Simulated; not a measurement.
# CaF6Pd, r2SCAN: a self-consistent calculation at fixed positions

Program: an electronic-structure code (development build), plane waves with its own PAW datasets. The cell is strained, with displaced atoms. It was generated, and needn't be a real material.

## Input

Lengths are in Å, energies in eV and positions fractional. Keys for the starting density, mixing and convergence are left out.

```yaml
crystal:
  lattice:
    - [2.667486, 4.600506, 0.004617]
    - [-2.537574, 4.525501, 0.064185]
    - [-2.636696, 1.520718, 4.937887]
  atoms:
    - { symbol: Ca, position: [0.485137, 0.99391, 0.491115] }
    - { symbol: F, position: [0.257107, 0.857092, 0.778658] }
    - { symbol: F, position: [0.904966, 0.461343, 0.793657] }
    - { symbol: F, position: [0.624029, 0.118567, 0.75989] }
    - { symbol: F, position: [0.770464, 0.174023, 0.203035] }
    - { symbol: F, position: [0.113363, 0.535244, 0.236993] }
    - { symbol: F, position: [0.374313, 0.88381, 0.216253] }
    - { symbol: Pd, position: [0.969477, 0.04263, 0.974661] }
kpoints:
  mp_grid: { grid: [4, 5, 4], shift: [0.5, 0.5, 0.5] }
magnetization:
  spin_polarized: false
scf:
  occupations: { method: gaussian, width: 0.0267 }
  lower_state_search: "off"
hamiltonian:
  pseudopotentials: { kind: paw }
  xc: r2scan
basis:
  ecutwfc: 500
```

## Result

- Free energy: -13667.4566 eV per cell, -1708.4321 eV per atom (its zero depends on the PAW datasets)
- Energy extrapolated to zero smearing: -13667.4566 eV per cell
- Valence electrons: 70
- k-points at the start of the run: 40
- Spin: not polarised

Electrons near each atom are the smooth valence density's integral over a sphere (radii in Å: Ca 1.40, F 0.96, Pd 1.40). The spheres may overlap, only waves up to 11 Å⁻¹ are summed, and the values aren't ionic charges.

| Atom | Electrons |
|---|---|
| Ca 1 | 8.74 |
| F 2 | 6.71 |
| F 3 | 6.83 |
| F 4 | 6.69 |
| F 5 | 6.73 |
| F 6 | 6.72 |
| F 7 | 6.68 |
| Pd 8 | 17.99 |

Long-wave Fourier components of the smooth valence density, as its integral over the cell times exp(-iG·r), in electrons:

| h k l | d, Å | Re | Im |
|---|---|---|---|
| 0 0 1 | 4.895 | 14.0 | 1.92 |
| 1 0 0 | 4.354 | 8.14 | 1.21 |
| 1 1 0 | 4.337 | 8.90 | -3.59 |
| 0 1 1 | 4.304 | 8.38 | -1.14 |
| 1 0 -1 | 3.906 | 24.7 | 2.25 |
| 1 1 1 | 3.902 | 23.9 | -0.69 |
| 0 1 0 | 3.769 | 22.8 | -3.97 |
| 0 1 2 | 2.875 | 11.8 | -1.52 |
| 1 0 1 | 2.846 | 12.6 | 4.31 |
| 1 1 -1 | 2.838 | 13.9 | -2.68 |
| 2 1 0 | 2.659 | 3.42 | 3.61 |
| 1 -1 -1 | 2.601 | 0.44 | 3.22 |
| 1 2 1 | 2.593 | -2.26 | 0.42 |
| 1 1 2 | 2.487 | 5.52 | -0.75 |

This state isn't known to be the ground state.
